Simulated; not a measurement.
# Se8Mo2Sn2Ag4, r2SCAN: a self-consistent calculation at fixed positions

Program: an electronic-structure code (development build), plane waves with its own PAW datasets. The cell is a crystal's, with a point defect. It was generated, and needn't be a real material.

## Input

Lengths are in Å, energies in eV and positions fractional. Keys for the starting density, mixing and convergence are left out.

```yaml
crystal:
  lattice:
    - [7.982727, 0.182266, 0.081524]
    - [0.158117, 7.202872, -0.049082]
    - [0.067351, -0.046742, 6.753226]
  atoms:
    - { symbol: Se, position: [0.002183, 0.637378, 0.155096] }
    - { symbol: Se, position: [0.498632, 0.361487, 0.649881] }
    - { symbol: Mo, position: [0.002387, 0.641437, 0.531337] }
    - { symbol: Mo, position: [0.500791, 0.356949, 0.029414] }
    - { symbol: Se, position: [0.260367, 0.175617, 0.132656] }
    - { symbol: Se, position: [0.247463, 0.823989, 0.627529] }
    - { symbol: Se, position: [0.74322, 0.179503, 0.131476] }
    - { symbol: Se, position: [0.752488, 0.819473, 0.628311] }
    - { symbol: Sn, position: [0.000785, 0.339659, 0.035264] }
    - { symbol: Ag, position: [0.498119, 0.663197, 0.531221] }
    - { symbol: Ag, position: [0.250039, 0.157146, 0.505422] }
    - { symbol: Sn, position: [0.246291, 0.843012, 0.999533] }
    - { symbol: Ag, position: [0.750227, 0.158469, 0.504405] }
    - { symbol: Ag, position: [0.748706, 0.842205, 0.00297] }
    - { symbol: Se, position: [0.993869, 0.324571, 0.65712] }
    - { symbol: Se, position: [0.505479, 0.684677, 0.166924] }
kpoints:
  mp_grid: { grid: [3, 3, 3], shift: [0.0, 0.5, 0.0] }
magnetization:
  spin_polarized: false
scf:
  occupations: { method: fermi_dirac, width: 0.0198 }
  lower_state_search: "off"
hamiltonian:
  pseudopotentials: { kind: paw }
  xc: r2scan
basis:
  ecutwfc: 500
```

## Result

- Free energy: -96251.4648 eV per cell, -6015.7165 eV per atom (its zero depends on the PAW datasets)
- Energy extrapolated to zero smearing: -96251.4607 eV per cell
- Valence electrons: 260
- k-points at the start of the run: 14
- Spin: not polarised

Electrons near each atom are the smooth valence density's integral over a sphere (radii in Å: Se 1.40, Mo 1.40, Sn 1.40, Ag 1.40). The spheres may overlap, only waves up to 11 Å⁻¹ are summed, and the values aren't ionic charges.

| Atom | Electrons |
|---|---|
| Se 1 | 15.35 |
| Se 2 | 15.23 |
| Mo 3 | 12.64 |
| Mo 4 | 12.62 |
| Se 5 | 15.36 |
| Se 6 | 15.36 |
| Se 7 | 15.33 |
| Se 8 | 15.28 |
| Sn 9 | 12.60 |
| Ag 10 | 18.47 |
| Ag 11 | 18.16 |
| Sn 12 | 12.35 |
| Ag 13 | 18.17 |
| Ag 14 | 18.16 |
| Se 15 | 15.27 |
| Se 16 | 15.24 |

Long-wave Fourier components of the smooth valence density, as its integral over the cell times exp(-iG·r), in electrons:

| h k l | d, Å | Re | Im |
|---|---|---|---|
| 1 0 0 | 7.976 | -6.17 | 5.57 |
| 0 1 0 | 7.197 | -1.52 | 0.44 |
| 0 0 1 | 6.752 | -12.1 | 0.49 |
| 1 1 0 | 5.467 | -2.63 | -6.14 |
| 1 -1 0 | 5.227 | 5.13 | 10.1 |
| 1 0 1 | 5.206 | 5.48 | 6.43 |
| 1 0 -1 | 5.101 | 4.89 | 4.62 |
| 0 1 -1 | 4.960 | 5.10 | 2.14 |
| 0 1 1 | 4.889 | -4.04 | 1.11 |
| 1 1 1 | 4.255 | -8.70 | 14.0 |
| 1 1 -1 | 4.242 | -10.6 | 2.15 |
| 1 -1 1 | 4.182 | -0.75 | 2.34 |
| 1 -1 -1 | 4.086 | 0.05 | -7.22 |
| 2 0 0 | 3.988 | -10.3 | -0.28 |

This state isn't known to be the ground state.
